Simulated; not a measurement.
# P2Nd, r2SCAN +U with spin-orbit coupling: a self-consistent calculation at fixed positions

Program: an electronic-structure code (development build), plane waves with its own PAW datasets. The cell is a crystal's, with a point defect. It was generated, and needn't be a real material.

## Input

Lengths are in Å, energies in eV and positions fractional. Keys for the starting density, mixing and convergence are left out.

```yaml
crystal:
  lattice:
    - [-3.064053, 5.852929, 2.939577]
    - [2.912257, -0.082648, 2.953078]
    - [2.959618, 2.939252, -0.130009]
  atoms:
    - { symbol: P, position: [0.248208, 0.766134, 0.536399] }
    - { symbol: P, position: [0.752222, 0.298913, 0.455434] }
    - { symbol: Nd, position: [0.538352, 0.505253, 0.96049], spin: 3, spin_axis: [-0.42374, 0.80943, 0.40653] }
kpoints:
  mp_grid: { grid: [3, 5, 5], shift: [0.0, 0.5, 0.5] }
magnetization:
  noncollinear: true
  spin_orbit: true
scf:
  occupations: { method: fermi_dirac, width: 0.0334 }
hamiltonian:
  pseudopotentials: { kind: paw_fr }
  xc: r2scan
  hubbard:
    projectors: all-electron-ortho-atomic
    sites: [{ species: Nd, l: f, u_eff: 3.67 }]
basis:
  ecutwfc: 500
```

## Result

- Free energy: -8845.7289 eV per cell, -2948.5763 eV per atom (its zero depends on the PAW datasets)
- Energy extrapolated to zero smearing: -8845.7258 eV per cell
- Valence electrons: 24
- k-points at the start of the run: 75
- Spin: spinor wavefunctions
- Total spin moment of the cell: about (-1.6, 3.2, 1.6) μB

Electrons near each atom are the smooth valence density's integral over a sphere (radii in Å: P 1.39, Nd 1.40). The spheres may overlap, only waves up to 11 Å⁻¹ are summed, and the values aren't ionic charges. The spin moments are the program's own, under a smooth weight round each atom that overlaps its neighbours', so an atom can show some of a neighbour's spin and they needn't add up to the total.

| Atom | Electrons | Spin moment (x, y, z), μB |
|---|---|---|
| P 1 | 3.96 | -0.29, 0.55, 0.28 |
| P 2 | 4.26 | 0.10, -0.19, -0.10 |
| Nd 3 | 11.43 | -1.20, 2.30, 1.16 |

Eigenvalues of the Hubbard occupation matrices (spin and orbital together):

- Nd 3 4f: 0.00 0.00 0.00 0.01 0.01 0.01 0.01 0.01 0.01 0.03 0.04 0.99 0.99 0.99

Long-wave Fourier components of the smooth valence density, as its integral over the cell times exp(-iG·r), in electrons:

| h k l | d, Å | Re | Im |
|---|---|---|---|
| 1 0 0 | 6.891 | -11.2 | 2.85 |
| 0 1 0 | 3.628 | -8.41 | 0.26 |
| 1 0 1 | 3.615 | -6.60 | -0.12 |
| 0 0 1 | 3.529 | 3.04 | 1.77 |
| 0 1 1 | 3.522 | -8.16 | -1.51 |
| 1 -1 0 | 3.457 | 3.03 | -2.51 |
| 2 0 0 | 3.445 | 2.04 | -3.56 |
| 1 1 1 | 3.331 | 3.21 | 0.57 |
| 1 1 0 | 3.010 | 9.65 | -2.48 |
| 1 -1 -1 | 2.972 | 9.05 | -2.19 |
| 2 0 1 | 2.951 | 9.41 | -1.34 |
| 1 0 -1 | 2.814 | -5.85 | 2.77 |
| 2 -1 0 | 2.736 | -4.73 | 2.47 |
| 2 1 1 | 2.656 | -4.83 | 1.36 |

This state isn't known to be the ground state. An open f shell has many self-consistent states, and a run often ends in a higher one.
